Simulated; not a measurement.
# SH2, a composed functional: a self-consistent calculation at fixed positions

Program: an electronic-structure code (development build), plane waves with its own PAW datasets. The system is an isolated atom, molecule or cluster in a periodic box.

## Input

Lengths are in Å, energies in eV and positions fractional. Keys for the starting density, mixing and convergence are left out.

```yaml
crystal:
  lattice:
    - [8.70963, 0.0, 0.0]
    - [0.0, 8.433083, 0.0]
    - [0.0, 0.0, 9.181718]
  atoms:
    - { symbol: S, position: [0.50389202, 0.445078448, 0.509888841] }
    - { symbol: H, position: [0.43094639, 0.554921552, 0.591211163] }
    - { symbol: H, position: [0.56905361, 0.548705528, 0.408788837] }
kpoints:
  mp_grid: { grid: [1, 1, 1], shift: [0.0, 0.0, 0.0] }
magnetization:
  spin_polarized: false
scf:
  occupations: { method: fermi_dirac }
  lower_state_search: "off"
hamiltonian:
  pseudopotentials: { kind: paw }
  xc:
    exchange: { pbe: { weight: 1.0, kappa: 0.718, mu: 0.1257 } }
    correlation: pbesol
basis:
  ecutwfc: 420
```

## Result

- Free energy: -916.4862 eV per cell, -305.4954 eV per atom (its zero depends on the PAW datasets)
- Energy extrapolated to zero smearing: -916.4862 eV per cell
- Valence electrons: 8
- k-points at the start of the run: 1
- Spin: not polarised

Electrons near each atom are the smooth valence density's integral over a sphere (radii in Å: S 1.32, H 0.66). The spheres may overlap, only waves up to 11 Å⁻¹ are summed, and the values aren't ionic charges.

| Atom | Electrons |
|---|---|
| S 1 | 5.56 |
| H 2 | 0.74 |
| H 3 | 0.70 |

Long-wave Fourier components of the smooth valence density, as its integral over the cell times exp(-iG·r), in electrons:

| h k l | d, Å | Re | Im |
|---|---|---|---|
| 0 0 1 | 9.182 | -7.09 | 0.35 |
| 1 0 0 | 8.710 | -7.10 | 0.14 |
| 0 1 0 | 8.433 | -6.84 | -1.35 |
| 1 0 1 | 6.319 | 6.53 | -0.43 |
| 1 0 -1 | 6.319 | 6.07 | 0.19 |
| 0 1 1 | 6.211 | 6.14 | 0.98 |
| 0 1 -1 | 6.211 | 5.98 | 1.57 |
| 1 1 0 | 6.059 | 6.12 | 1.10 |
| 1 -1 0 | 6.059 | 6.04 | -1.34 |
| 1 1 1 | 5.057 | -5.72 | -0.66 |
| 1 1 -1 | 5.057 | -5.13 | -1.44 |
| 1 -1 1 | 5.057 | -5.51 | 1.39 |
| 1 -1 -1 | 5.057 | -5.21 | 1.13 |
| 0 0 2 | 4.591 | 4.92 | -0.53 |

This state isn't known to be the ground state.
